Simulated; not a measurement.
# SrO, PBE: a self-consistent calculation at fixed positions

Program: an electronic-structure code (development build), plane waves with its own PAW datasets. The system is an isolated atom, molecule or cluster in a periodic box.

## Input

Lengths are in Å, energies in eV and positions fractional. Keys for the starting density, mixing and convergence are left out.

```yaml
crystal:
  lattice:
    - [14.397378, 0.0, 0.0]
    - [0.0, 9.511845, 0.0]
    - [0.0, 0.0, 12.185827]
  atoms:
    - { symbol: Sr, position: [0.937149, 0.683248, 0.4616] }
    - { symbol: O, position: [0.169377, 0.621371, 0.435354] }
kpoints:
  mp_grid: { grid: [1, 1, 1], shift: [0.0, 0.0, 0.0] }
magnetization:
  spin_polarized: false
scf:
  occupations: { method: fermi_dirac }
  lower_state_search: "off"
hamiltonian:
  pseudopotentials: { kind: paw }
  xc: pbe
basis:
  ecutwfc: 420
```

## Result

- Free energy: -4105.6748 eV per cell, -2052.8374 eV per atom (its zero depends on the PAW datasets)
- Energy extrapolated to zero smearing: -4105.5069 eV per cell
- Valence electrons: 16
- k-points at the start of the run: 1
- Spin: not polarised

Electrons near each atom are the smooth valence density's integral over a sphere (radii in Å: Sr 1.40, O 0.95). The spheres may overlap, only waves up to 11 Å⁻¹ are summed, and the values aren't ionic charges.

| Atom | Electrons |
|---|---|
| Sr 1 | 7.84 |
| O 2 | 5.21 |

Long-wave Fourier components of the smooth valence density, as its integral over the cell times exp(-iG·r), in electrons:

| h k l | d, Å | Re | Im |
|---|---|---|---|
| 1 0 0 | 14.397 | 11.4 | -2.15 |
| 0 0 1 | 12.186 | -14.5 | -4.64 |
| 0 1 0 | 9.512 | -8.02 | 12.1 |
| 1 0 1 | 9.301 | -11.8 | -1.23 |
| 1 0 -1 | 9.301 | -9.00 | 4.92 |
| 1 1 0 | 7.936 | -4.42 | 11.6 |
| 1 -1 0 | 7.936 | -6.07 | -6.34 |
| 0 1 1 | 7.498 | 10.7 | -8.52 |
| 0 1 -1 | 7.498 | 3.83 | -13.6 |
| 2 0 0 | 7.199 | 2.29 | 0.48 |
| 1 1 1 | 6.650 | 7.70 | -9.77 |
| 1 1 -1 | 6.650 | 0.55 | -11.3 |
| 1 -1 1 | 6.650 | 4.29 | 8.23 |
| 1 -1 -1 | 6.650 | 6.59 | 3.59 |

This state isn't known to be the ground state.
